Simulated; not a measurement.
# S8Sc4Hg2, a composed functional: a self-consistent calculation at fixed positions

Program: an electronic-structure code (development build), plane waves with its own PAW datasets. The cell is a slab in vacuum. It was generated, and needn't be a real material.

## Input

Lengths are in Å, energies in eV and positions fractional. Keys for the starting density, mixing and convergence are left out.

```yaml
crystal:
  lattice:
    - [7.727512, 0.0, 0.0]
    - [4.113854, 6.509394, 0.0]
    - [0.0, 0.0, 14.533928]
  atoms:
    - { symbol: S, position: [0.434231, 0.453455, 0.084088] }
    - { symbol: S, position: [0.93368, 0.940869, 0.08643] }
    - { symbol: S, position: [0.443084, 0.937022, 0.082943] }
    - { symbol: S, position: [0.603209, 0.131273, 0.301979] }
    - { symbol: S, position: [0.596365, 0.625054, 0.296268] }
    - { symbol: S, position: [0.08219, 0.131238, 0.298852] }
    - { symbol: S, position: [0.923493, 0.454965, 0.080149] }
    - { symbol: S, position: [0.098646, 0.632452, 0.30189] }
    - { symbol: Sc, position: [0.756878, 0.79338, 0.193511] }
    - { symbol: Sc, position: [0.913043, 0.979977, 0.411855] }
    - { symbol: Sc, position: [0.767771, 0.283627, 0.19339] }
    - { symbol: Sc, position: [0.259525, 0.79662, 0.191334] }
    - { symbol: Hg, position: [0.252199, 0.307718, 0.350621] }
    - { symbol: Hg, position: [0.270676, 0.273872, 0.026152] }
kpoints:
  mp_grid: { grid: [3, 3, 1], shift: [0.0, 0.5, 0.0] }
magnetization:
  spin_polarized: false
scf:
  occupations: { method: cold, width: 0.1344 }
  lower_state_search: "off"
hamiltonian:
  pseudopotentials: { kind: paw }
  xc: { exchange: { rpw86: 0.69, b88: 0.31 }, correlation: pbesol }
basis:
  ecutwfc: 420
```

## Result

- Free energy: -43753.8012 eV per cell, -3125.2715 eV per atom (its zero depends on the PAW datasets)
- Energy extrapolated to zero smearing: -43753.7983 eV per cell
- Valence electrons: 132
- k-points at the start of the run: 5
- Spin: not polarised

Electrons near each atom are the smooth valence density's integral over a sphere (radii in Å: S 1.32, Sc 1.40, Hg 1.40). The spheres may overlap, only waves up to 11 Å⁻¹ are summed, and the values aren't ionic charges.

| Atom | Electrons |
|---|---|
| S 1 | 5.24 |
| S 2 | 5.23 |
| S 3 | 5.34 |
| S 4 | 5.40 |
| S 5 | 5.29 |
| S 6 | 5.37 |
| S 7 | 5.25 |
| S 8 | 5.47 |
| Sc 9 | 9.38 |
| Sc 10 | 9.33 |
| Sc 11 | 9.42 |
| Sc 12 | 9.40 |
| Hg 13 | 18.76 |
| Hg 14 | 18.66 |

Long-wave Fourier components of the smooth valence density, as its integral over the cell times exp(-iG·r), in electrons:

| h k l | d, Å | Re | Im |
|---|---|---|---|
| 0 0 1 | 14.534 | 23.4 | -88.2 |
| 0 0 2 | 7.267 | -12.4 | -4.72 |
| 1 1 0 | 6.756 | -16.6 | 13.8 |
| 1 0 0 | 6.532 | 6.12 | -20.0 |
| 0 1 0 | 6.509 | 2.84 | -23.2 |
| 1 1 1 | 6.127 | -3.96 | -2.38 |
| 1 1 -1 | 6.127 | -16.1 | -8.29 |
| 1 0 1 | 5.958 | -13.5 | -11.6 |
| 1 0 -1 | 5.958 | -3.50 | -2.76 |
| 0 1 1 | 5.941 | -12.4 | -6.46 |
| 0 1 -1 | 5.941 | 1.28 | -2.25 |
| 1 1 2 | 4.948 | -25.7 | -1.71 |
| 1 1 -2 | 4.948 | -3.09 | 15.4 |
| 1 0 2 | 4.858 | 12.1 | -8.40 |

This state isn't known to be the ground state.
